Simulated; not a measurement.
# Be4ZnHo, RPBE: a self-consistent calculation at fixed positions

Program: an electronic-structure code (development build), plane waves with its own PAW datasets. The cell is a known structure type with other elements put in, at an estimated volume. It was generated, and needn't be a real material.

## Input

Lengths are in Å, energies in eV and positions fractional. Keys for the starting density, mixing and convergence are left out.

```yaml
crystal:
  lattice:
    - [0.0, 3.197435, 3.197435]
    - [3.197435, 0.0, 3.197435]
    - [3.197435, 3.197435, 0.0]
  atoms:
    - { symbol: Be, position: [0.37423, 0.37423, 0.37423] }
    - { symbol: Be, position: [0.87731, 0.37423, 0.37423] }
    - { symbol: Be, position: [0.37423, 0.37423, 0.87731] }
    - { symbol: Be, position: [0.37423, 0.87731, 0.37423] }
    - { symbol: Zn, position: [0.0, 0.0, 0.0] }
    - { symbol: Ho, position: [0.75, 0.75, 0.75] }
kpoints:
  mp_grid: { grid: [5, 5, 5], shift: [0.0, 0.0, 0.0] }
magnetization:
  spin_polarized: false
scf:
  occupations: { method: fermi_dirac, width: 0.0334 }
  lower_state_search: "off"
hamiltonian:
  pseudopotentials: { kind: paw }
  xc: rpbe
basis:
  ecutwfc: 420
```

## Result

- Free energy: -15025.6118 eV per cell, -2504.2686 eV per atom (its zero depends on the PAW datasets)
- Energy extrapolated to zero smearing: -15025.5598 eV per cell
- Valence electrons: 41
- k-points at the start of the run: 10
- Spin: not polarised

Electrons near each atom are the smooth valence density's integral over a sphere (radii in Å: Be 1.31, Zn 1.40, Ho 1.40). The spheres may overlap, only waves up to 11 Å⁻¹ are summed, and the values aren't ionic charges.

| Atom | Electrons |
|---|---|
| Be 1 | 2.23 |
| Be 2 | 2.23 |
| Be 3 | 2.23 |
| Be 4 | 2.23 |
| Zn 5 | 11.56 |
| Ho 6 | 19.46 |

Long-wave Fourier components of the smooth valence density, as its integral over the cell times exp(-iG·r), in electrons:

| h k l | d, Å | Re | Im |
|---|---|---|---|
| 0 1 0 | 3.692 | 8.00 | 14.1 |
| 1 0 0 | 3.692 | 8.00 | 14.1 |
| 1 1 1 | 3.692 | 8.00 | -14.1 |
| 0 0 1 | 3.692 | 8.00 | 14.1 |
| 1 1 0 | 3.197 | -5.47 | 0.00 |
| 0 1 1 | 3.197 | -5.47 | 0.00 |
| 1 0 1 | 3.197 | -5.47 | 0.00 |
| 1 -1 0 | 2.261 | 17.7 | 0.00 |
| 0 1 -1 | 2.261 | 17.7 | 0.00 |
| 1 0 -1 | 2.261 | 17.7 | 0.00 |
| 1 2 1 | 2.261 | 17.7 | 0.00 |
| 2 1 1 | 2.261 | 17.7 | 0.00 |
| 1 1 2 | 2.261 | 17.7 | 0.00 |
| 1 2 0 | 1.928 | 6.14 | -8.98 |

This state isn't known to be the ground state.
